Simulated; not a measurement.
# SnCoS4Cu2, a composed functional: a self-consistent calculation at fixed positions

Program: an electronic-structure code (development build), plane waves with its own PAW datasets. The cell is strained, with displaced atoms. It was generated, and needn't be a real material.

## Input

Lengths are in Å, energies in eV and positions fractional. Keys for the starting density, mixing and convergence are left out.

```yaml
crystal:
  lattice:
    - [0.010035, 5.445473, 0.004694]
    - [5.441348, 0.010035, -0.004778]
    - [2.730469, 2.723061, -5.442677]
  atoms:
    - { symbol: Sn, position: [0.505948, 0.501213, 0.003623] }
    - { symbol: Co, position: [0.010033, 0.001033, 0.981284] }
    - { symbol: S, position: [0.371967, 0.400725, 0.724771] }
    - { symbol: S, position: [0.62123, 0.115518, 0.25711] }
    - { symbol: S, position: [0.873752, 0.871955, 0.744122] }
    - { symbol: S, position: [0.099296, 0.61987, 0.267387] }
    - { symbol: Cu, position: [0.744568, 0.258254, 0.48889] }
    - { symbol: Cu, position: [0.246111, 0.762618, 0.495245] }
kpoints:
  mp_grid: { grid: [4, 4, 4], shift: [0.5, 0.5, 0.0] }
magnetization:
  spin_polarized: false
scf:
  occupations: { method: fermi_dirac }
  lower_state_search: "off"
hamiltonian:
  pseudopotentials: { kind: paw }
  xc: { exchange: { rpbe: 0.65, pbe: 0.35 }, correlation: pbesol }
basis:
  ecutwfc: 420
```

## Result

- Free energy: -28070.7651 eV per cell, -3508.8456 eV per atom (its zero depends on the PAW datasets)
- Energy extrapolated to zero smearing: -28070.6135 eV per cell
- Valence electrons: 93
- k-points at the start of the run: 32
- Spin: not polarised

Electrons near each atom are the smooth valence density's integral over a sphere (radii in Å: Sn 1.40, Co 1.39, S 1.32, Cu 1.40). The spheres may overlap, only waves up to 11 Å⁻¹ are summed, and the values aren't ionic charges.

| Atom | Electrons |
|---|---|
| Sn 1 | 12.40 |
| Co 2 | 16.37 |
| S 3 | 5.41 |
| S 4 | 5.46 |
| S 5 | 5.49 |
| S 6 | 5.41 |
| Cu 7 | 18.66 |
| Cu 8 | 18.76 |

Long-wave Fourier components of the smooth valence density, as its integral over the cell times exp(-iG·r), in electrons:

| h k l | d, Å | Re | Im |
|---|---|---|---|
| 0 0 1 | 5.443 | -9.61 | -0.21 |
| 1 0 0 | 4.873 | 4.28 | -0.11 |
| 0 1 1 | 4.870 | 2.92 | 1.52 |
| 1 0 1 | 4.867 | 5.49 | 1.76 |
| 0 1 0 | 4.864 | 4.06 | 0.64 |
| 1 1 1 | 3.856 | -8.41 | -0.25 |
| 1 -1 0 | 3.842 | -8.29 | -3.83 |
| 1 1 2 | 3.147 | 51.4 | -8.05 |
| 1 1 0 | 3.146 | 50.4 | 8.93 |
| 1 -1 -1 | 3.142 | 51.4 | -12.2 |
| 1 -1 1 | 3.135 | 49.7 | 15.8 |
| 1 0 -1 | 3.022 | 3.67 | -1.63 |
| 0 1 2 | 3.021 | 5.30 | 3.19 |
| 1 0 2 | 3.017 | 2.48 | 3.02 |

This state isn't known to be the ground state.
